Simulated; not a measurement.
# Ir3ZnN, a composed functional: a self-consistent calculation at fixed positions

Program: an electronic-structure code (development build), plane waves with its own PAW datasets. The cell is a known structure type with other elements put in, at an estimated volume. It was generated, and needn't be a real material.

## Input

Lengths are in Å, energies in eV and positions fractional. Keys for the starting density, mixing and convergence are left out.

```yaml
crystal:
  lattice:
    - [3.94879, 0.0, 0.0]
    - [0.0, 3.94879, 0.0]
    - [0.0, 0.0, 3.94879]
  atoms:
    - { symbol: Ir, position: [0.0, 0.5, 0.5] }
    - { symbol: Ir, position: [0.5, 0.0, 0.5] }
    - { symbol: Ir, position: [0.5, 0.5, 0.0] }
    - { symbol: Zn, position: [0.0, 0.0, 0.0] }
    - { symbol: "N", position: [0.5, 0.5, 0.5] }
kpoints:
  mp_grid: { grid: [5, 5, 5], shift: [0.0, 0.0, 0.0] }
magnetization:
  spin_polarized: false
scf:
  occupations: { method: fermi_dirac }
  lower_state_search: "off"
hamiltonian:
  pseudopotentials: { kind: paw }
  xc:
    exchange: { pbe: { weight: 1.0, kappa: 0.491, mu: 0.1916 } }
    correlation: { pbe: { weight: 1.0, beta: 0.0895 } }
basis:
  ecutwfc: 420
```

## Result

- Free energy: -39275.8160 eV per cell, -7855.1632 eV per atom (its zero depends on the PAW datasets)
- Energy extrapolated to zero smearing: -39275.7499 eV per cell
- Valence electrons: 68
- k-points at the start of the run: 10
- Spin: not polarised

Electrons near each atom are the smooth valence density's integral over a sphere (radii in Å: Ir 1.40, Zn 1.40, N 1.02). The spheres may overlap, only waves up to 11 Å⁻¹ are summed, and the values aren't ionic charges.

| Atom | Electrons |
|---|---|
| Ir 1 | 16.45 |
| Ir 2 | 16.45 |
| Ir 3 | 16.45 |
| Zn 4 | 11.44 |
| N 5 | 5.57 |

Long-wave Fourier components of the smooth valence density, as its integral over the cell times exp(-iG·r), in electrons:

| h k l | d, Å | Re | Im |
|---|---|---|---|
| 0 0 1 | 3.949 | -6.47 | 0.00 |
| 0 1 0 | 3.949 | -6.47 | 0.00 |
| 1 0 0 | 3.949 | -6.47 | 0.00 |
| 0 1 1 | 2.792 | 1.81 | 0.00 |
| 0 1 -1 | 2.792 | 1.81 | 0.00 |
| 1 0 1 | 2.792 | 1.81 | 0.00 |
| 1 0 -1 | 2.792 | 1.81 | 0.00 |
| 1 1 0 | 2.792 | 1.81 | 0.00 |
| 1 -1 0 | 2.792 | 1.81 | 0.00 |
| 1 1 1 | 2.280 | 25.8 | 0.00 |
| 1 1 -1 | 2.280 | 25.8 | 0.00 |
| 1 -1 1 | 2.280 | 25.8 | 0.00 |
| 1 -1 -1 | 2.280 | 25.8 | 0.00 |
| 0 0 2 | 1.974 | 25.0 | 0.00 |

This state isn't known to be the ground state.
